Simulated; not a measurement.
# U2Cl8, r2SCAN: a self-consistent calculation at fixed positions

Program: an electronic-structure code (development build), plane waves with its own PAW datasets. The cell is a known structure type with other elements put in, at an estimated volume. It was generated, and needn't be a real material. It carries a charge of -1 e.

## Input

Lengths are in Å, energies in eV and positions fractional. Keys for the starting density, mixing and convergence are left out.

```yaml
crystal:
  lattice:
    - [6.13793, 3.7231, 0.0]
    - [6.13793, -3.7231, 0.0]
    - [0.06221, 0.0, -6.60039]
  atoms:
    - { symbol: U, position: [0.152, 0.848, 0.75] }
    - { symbol: U, position: [0.848, 0.152, 0.25] }
    - { symbol: Cl, position: [0.241, 0.005, 0.086] }
    - { symbol: Cl, position: [0.995, 0.759, 0.414] }
    - { symbol: Cl, position: [0.759, 0.995, 0.914] }
    - { symbol: Cl, position: [0.005, 0.241, 0.586] }
    - { symbol: Cl, position: [0.248, 0.484, 0.9] }
    - { symbol: Cl, position: [0.516, 0.752, 0.6] }
    - { symbol: Cl, position: [0.752, 0.516, 0.1] }
    - { symbol: Cl, position: [0.484, 0.248, 0.4] }
kpoints:
  mp_grid: { grid: [3, 3, 3], shift: [0.0, 0.0, 0.5] }
magnetization:
  spin_polarized: false
scf:
  occupations: { method: fermi_dirac, width: 0.0327 }
  lower_state_search: standard
hamiltonian:
  pseudopotentials: { kind: paw }
  xc: r2scan
total_charge: -1
basis:
  ecutwfc: 500
```

## Result

- Free energy: -36879.4843 eV per cell, -3687.9484 eV per atom (its zero depends on the PAW datasets)
- Energy extrapolated to zero smearing: -36879.4477 eV per cell
- Valence electrons: 85
- k-points at the start of the run: 10
- Spin: not polarised

Electrons near each atom are the smooth valence density's integral over a sphere (radii in Å: U 1.40, Cl 1.28). The spheres may overlap, only waves up to 11 Å⁻¹ are summed, and the values aren't ionic charges.

| Atom | Electrons |
|---|---|
| U 1 | 10.91 |
| U 2 | 10.91 |
| Cl 3 | 6.29 |
| Cl 4 | 6.29 |
| Cl 5 | 6.29 |
| Cl 6 | 6.29 |
| Cl 7 | 6.26 |
| Cl 8 | 6.26 |
| Cl 9 | 6.26 |
| Cl 10 | 6.26 |

Long-wave Fourier components of the smooth valence density, as the integral over the cell of the density times exp(-iG·r), in electrons:

| h k l | d, Å | Re | Im |
|---|---|---|---|
| 1 0 0 | 6.367 | 13.3 | 0.00 |
| 0 1 0 | 6.367 | 13.3 | 0.00 |
| 1 1 0 | 6.138 | 19.3 | 0.00 |
| 0 1 1 | 4.593 | -15.2 | 0.00 |
| 1 0 1 | 4.593 | 15.2 | 0.00 |
| 1 0 -1 | 4.571 | -14.6 | 0.00 |
| 0 1 -1 | 4.571 | 14.6 | 0.00 |
| 1 -1 0 | 3.723 | -1.69 | 0.00 |
| 2 1 0 | 3.586 | 9.99 | 0.00 |
| 1 2 0 | 3.586 | 9.99 | 0.00 |
| 0 0 2 | 3.300 | -0.32 | 0.00 |
| 1 -1 1 | 3.243 | -5.41 | 0.00 |
| 1 -1 -1 | 3.243 | 5.41 | 0.00 |
| 2 0 0 | 3.183 | -3.96 | 0.00 |

This state isn't known to be the ground state.
